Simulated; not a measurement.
# TeLa, r2SCAN: a self-consistent calculation at fixed positions

Program: an electronic-structure code (development build), plane waves with its own PAW datasets. The cell is a known structure type with other elements put in, then strained and with its atoms displaced. It was generated, and needn't be a real material.

## Input

Lengths are in Å, energies in eV and positions fractional. Keys for the starting density, mixing and convergence are left out.

```yaml
crystal:
  lattice:
    - [3.82442, 0.027817, -0.10762]
    - [0.027817, 3.820049, -0.011994]
    - [-0.10762, -0.011994, 3.913337]
  atoms:
    - { symbol: Te, position: [0.531255, 0.409759, 0.51175] }
    - { symbol: La, position: [0.983992, 0.898464, 0.911869] }
kpoints:
  mp_grid: { grid: [5, 5, 5], shift: [0.5, 0.5, 0.5] }
magnetization:
  spin_polarized: false
scf:
  occupations: { method: fermi_dirac }
  lower_state_search: "off"
hamiltonian:
  pseudopotentials: { kind: paw }
  xc: r2scan
basis:
  ecutwfc: 500
```

## Result

- Free energy: -13262.3214 eV per cell, -6631.1607 eV per atom (its zero depends on the PAW datasets)
- Energy extrapolated to zero smearing: -13262.2913 eV per cell
- Valence electrons: 27
- k-points at the start of the run: 63
- Spin: not polarised

Electrons near each atom are the smooth valence density's integral over a sphere (radii in Å: Te 1.40, La 1.40). The spheres may overlap, only waves up to 11 Å⁻¹ are summed, and the values aren't ionic charges.

| Atom | Electrons |
|---|---|
| Te 1 | 14.35 |
| La 2 | 8.32 |

Long-wave Fourier components of the smooth valence density, as its integral over the cell times exp(-iG·r), in electrons:

| h k l | d, Å | Re | Im |
|---|---|---|---|
| 0 0 1 | 3.909 | -6.56 | 3.98 |
| 1 0 0 | 3.820 | -5.52 | 2.81 |
| 0 1 0 | 3.820 | -5.04 | -2.72 |
| 1 0 -1 | 2.811 | 12.0 | -2.65 |
| 0 1 -1 | 2.740 | 10.3 | 5.45 |
| 0 1 1 | 2.724 | 8.80 | 7.14 |
| 1 1 0 | 2.720 | 10.4 | 5.32 |
| 1 -1 0 | 2.682 | 8.85 | -7.48 |
| 1 0 1 | 2.659 | 10.6 | -0.35 |
| 1 1 -1 | 2.280 | -4.22 | -2.61 |
| 1 -1 -1 | 2.248 | -4.35 | 2.56 |
| 1 1 1 | 2.189 | -5.78 | -0.13 |
| 1 -1 1 | 2.176 | -2.54 | 4.89 |
| 0 0 2 | 1.954 | 6.23 | 0.31 |

This state isn't known to be the ground state.
